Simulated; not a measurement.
# Ag2S6Ta2, HSE06: a self-consistent calculation at fixed positions

Program: an electronic-structure code (development build), plane waves with its own PAW datasets. The cell is strained, with displaced atoms. It was generated, and needn't be a real material.

## Input

Lengths are in Å, energies in eV and positions fractional. Keys for the starting density, mixing and convergence are left out.

```yaml
crystal:
  lattice:
    - [3.449514, 2.6e-05, -0.039874]
    - [1.724702, -6.844613, -0.154708]
    - [0.091533, -0.148539, -7.912866]
  atoms:
    - { symbol: Ag, position: [0.032342, 0.99691, 0.731753] }
    - { symbol: Ag, position: [0.054004, 0.968623, 0.253812] }
    - { symbol: S, position: [0.81144, 0.250332, 0.005908] }
    - { symbol: S, position: [0.068089, 0.814998, 0.537373] }
    - { symbol: S, position: [0.691638, 0.643555, 0.837568] }
    - { symbol: S, position: [0.334579, 0.360018, 0.347223] }
    - { symbol: Ta, position: [0.202661, 0.47879, 0.017629] }
    - { symbol: Ta, position: [0.790455, 0.520656, 0.507402] }
    - { symbol: S, position: [0.588784, 0.655855, 0.192811] }
    - { symbol: S, position: [0.382636, 0.314328, 0.654776] }
kpoints:
  mp_grid: { grid: [3, 2, 1], shift: [0, 0, 0] }
magnetization:
  spin_polarized: false
scf:
  occupations: { method: fermi_dirac }
hamiltonian:
  pseudopotentials: { kind: paw }
  xc: hse06
basis:
  ecutwfc: 420
```

## Result

The hybrid ran on the mesh above. Its free energy and density were then corrected to a 5×3×3 mesh, by adding the change that a PBE run showed between the two meshes.

- Free energy: -40472.7409 eV per cell, -4047.2741 eV per atom (its zero depends on the PAW datasets)
- Valence electrons: 100
- k-points at the start of the run: 4
- Spin: not polarised

Electrons near each atom are the smooth valence density's integral over a sphere (radii in Å: Ag 1.40, S 1.32, Ta 1.40). The spheres may overlap, only waves up to 11 Å⁻¹ are summed, and the values aren't ionic charges.

| Atom | Electrons |
|---|---|
| Ag 1 | 18.32 |
| Ag 2 | 18.00 |
| S 3 | 5.62 |
| S 4 | 5.82 |
| S 5 | 5.49 |
| S 6 | 5.57 |
| Ta 7 | 11.34 |
| Ta 8 | 11.17 |
| S 9 | 5.49 |
| S 10 | 5.49 |

Long-wave Fourier components of the smooth valence density, as its integral over the cell times exp(-iG·r), in electrons:

| h k l | d, Å | Re | Im |
|---|---|---|---|
| 0 0 1 | 7.907 | -3.77 | -0.22 |
| 0 1 0 | 6.841 | 3.17 | 2.93 |
| 0 1 1 | 5.275 | -1.16 | -1.74 |
| 0 1 -1 | 5.078 | -6.30 | -5.81 |
| 0 0 2 | 3.953 | -12.8 | -6.38 |
| 0 1 2 | 3.481 | -37.3 | -7.02 |
| 0 2 0 | 3.420 | 30.6 | 7.73 |
| 0 1 -2 | 3.367 | -36.4 | -2.62 |
| 1 0 0 | 3.345 | 26.5 | -5.77 |
| 1 1 0 | 3.344 | 22.6 | -3.52 |
| 0 2 1 | 3.184 | 2.66 | -4.49 |
| 1 1 1 | 3.115 | -0.76 | 3.57 |
| 0 2 -1 | 3.096 | -6.79 | -3.00 |
| 1 0 1 | 3.095 | -5.92 | -2.81 |

This state isn't known to be the ground state.
